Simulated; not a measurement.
# H2Se2Sr, PBE: a self-consistent calculation at fixed positions

Program: an electronic-structure code (development build), plane waves with its own PAW datasets. The cell is a known structure type with other elements put in, at an estimated volume. It was generated, and needn't be a real material.

## Input

Lengths are in Å, energies in eV and positions fractional. Keys for the starting density, mixing and convergence are left out.

```yaml
crystal:
  lattice:
    - [2.505596, 4.339814, 0.0]
    - [-2.505596, 4.339814, 0.0]
    - [0.0, 0.0, 5.228348]
  atoms:
    - { symbol: H, position: [0.3333, 0.3334, 0.0976] }
    - { symbol: H, position: [0.6667, 0.6666, 0.9024] }
    - { symbol: Se, position: [0.3333, 0.3334, 0.4589] }
    - { symbol: Se, position: [0.6667, 0.6666, 0.5411] }
    - { symbol: Sr, position: [0.0, 0.0, 0.0] }
kpoints:
  mp_grid: { grid: [4, 4, 4], shift: [0.0, 0.0, 0.0] }
magnetization:
  spin_polarized: false
scf:
  occupations: { method: fermi_dirac }
  lower_state_search: "off"
hamiltonian:
  pseudopotentials: { kind: paw }
  xc: pbe
basis:
  ecutwfc: 420
```

## Result

- Free energy: -14513.7469 eV per cell, -2902.7494 eV per atom (its zero depends on the PAW datasets)
- Energy extrapolated to zero smearing: -14513.6923 eV per cell
- Valence electrons: 44
- k-points at the start of the run: 24
- Spin: not polarised

Electrons near each atom are the smooth valence density's integral over a sphere (radii in Å: H 0.66, Se 1.40, Sr 1.40). The spheres may overlap, only waves up to 11 Å⁻¹ are summed, and the values aren't ionic charges.

| Atom | Electrons |
|---|---|
| H 1 | 0.56 |
| H 2 | 0.56 |
| Se 3 | 14.77 |
| Se 4 | 14.77 |
| Sr 5 | 7.87 |

Long-wave Fourier components of the smooth valence density, as its integral over the cell times exp(-iG·r), in electrons:

| h k l | d, Å | Re | Im |
|---|---|---|---|
| 0 0 1 | 5.228 | -18.3 | 0.00 |
| 0 1 0 | 4.340 | -7.54 | 0.00 |
| 1 0 0 | 4.340 | -7.52 | 0.00 |
| 1 1 0 | 4.340 | -7.52 | 0.00 |
| 0 1 1 | 3.339 | 9.89 | 0.00 |
| 0 1 -1 | 3.339 | 21.5 | 0.00 |
| 1 0 1 | 3.339 | 9.87 | 0.00 |
| 1 0 -1 | 3.339 | 21.5 | 0.00 |
| 1 1 1 | 3.339 | 21.5 | 0.00 |
| 1 1 -1 | 3.339 | 9.87 | 0.00 |
| 0 0 2 | 2.614 | 21.5 | 0.00 |
| 1 2 0 | 2.506 | 23.6 | 0.00 |
| 1 -1 0 | 2.506 | 23.6 | 0.00 |
| 2 1 0 | 2.506 | 23.6 | 0.00 |

This state isn't known to be the ground state.
